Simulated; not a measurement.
# Mn4Ca4Ge4, a composed functional: a self-consistent calculation at fixed positions

Program: an electronic-structure code (development build), plane waves with its own PAW datasets. The cell is a slab in vacuum. It was generated, and needn't be a real material.

## Input

Lengths are in Å, energies in eV and positions fractional. Keys for the starting density, mixing and convergence are left out.

```yaml
crystal:
  lattice:
    - [4.25965, 0.0, 0.0]
    - [0.005123, -4.206813, 0.0]
    - [0.0, 0.0, 23.816576]
  atoms:
    - { symbol: Mn, position: [0.976595, 0.98163, 0.268223] }
    - { symbol: Mn, position: [0.011683, 0.029019, 0.588634] }
    - { symbol: Mn, position: [0.445784, 0.547452, 0.27462] }
    - { symbol: Mn, position: [0.495712, 0.52138, 0.578514] }
    - { symbol: Ca, position: [0.987218, 0.527329, 0.181539] }
    - { symbol: Ca, position: [0.976203, 0.566429, 0.486027] }
    - { symbol: Ca, position: [0.51957, 0.032858, 0.074833] }
    - { symbol: Ca, position: [0.483752, 0.064983, 0.378287] }
    - { symbol: Ge, position: [0.994219, 0.523557, 0.034713] }
    - { symbol: Ge, position: [0.943919, 0.541061, 0.340153] }
    - { symbol: Ge, position: [0.467014, 0.029027, 0.207576] }
    - { symbol: Ge, position: [0.544703, 0.072149, 0.515485] }
kpoints:
  mp_grid: { grid: [4, 4, 1], shift: [0.0, 0.0, 0.0] }
magnetization:
  spin_polarized: false
scf:
  occupations: { method: fermi_dirac }
  lower_state_search: "off"
hamiltonian:
  pseudopotentials: { kind: paw }
  xc:
    exchange: { pbe: { weight: 1.0, kappa: 0.595, mu: 0.1849 } }
    correlation: lda
basis:
  ecutwfc: 420
```

## Result

- Free energy: -40193.2730 eV per cell, -3349.4394 eV per atom (its zero depends on the PAW datasets)
- Energy extrapolated to zero smearing: -40192.8709 eV per cell
- Valence electrons: 156
- k-points at the start of the run: 10
- Spin: not polarised

Electrons near each atom are the smooth valence density's integral over a sphere (radii in Å: Mn 1.40, Ca 1.40, Ge 1.40). The spheres may overlap, only waves up to 11 Å⁻¹ are summed, and the values aren't ionic charges.

| Atom | Electrons |
|---|---|
| Mn 1 | 14.41 |
| Mn 2 | 14.00 |
| Mn 3 | 14.39 |
| Mn 4 | 14.16 |
| Ca 5 | 8.55 |
| Ca 6 | 8.50 |
| Ca 7 | 8.42 |
| Ca 8 | 8.45 |
| Ge 9 | 12.65 |
| Ge 10 | 13.04 |
| Ge 11 | 13.12 |
| Ge 12 | 13.07 |

Long-wave Fourier components of the smooth valence density, as the integral over the cell of the density times exp(-iG·r), in electrons:

| h k l | d, Å | Re | Im |
|---|---|---|---|
| 0 0 1 | 23.817 | -37.8 | -62.5 |
| 0 0 2 | 11.908 | 3.67 | -24.2 |
| 0 0 3 | 7.939 | 2.76 | 42.1 |
| 0 0 4 | 5.954 | 23.3 | -46.3 |
| 0 0 5 | 4.763 | 8.78 | -3.35 |
| 1 0 0 | 4.260 | 0.58 | 3.47 |
| 0 1 0 | 4.207 | -0.63 | 1.82 |
| 1 0 1 | 4.193 | 8.65 | -4.38 |
| 1 0 -1 | 4.193 | 9.24 | -2.80 |
| 0 1 1 | 4.143 | -0.90 | 3.88 |
| 0 1 -1 | 4.143 | -11.8 | 1.34 |
| 1 0 2 | 4.011 | -2.21 | 12.1 |
| 1 0 -2 | 4.011 | 2.93 | 0.91 |
| 0 0 6 | 3.969 | -12.4 | -23.0 |

This state isn't known to be the ground state. Spin polarisation was switched off, and a magnetic state may lie much lower.
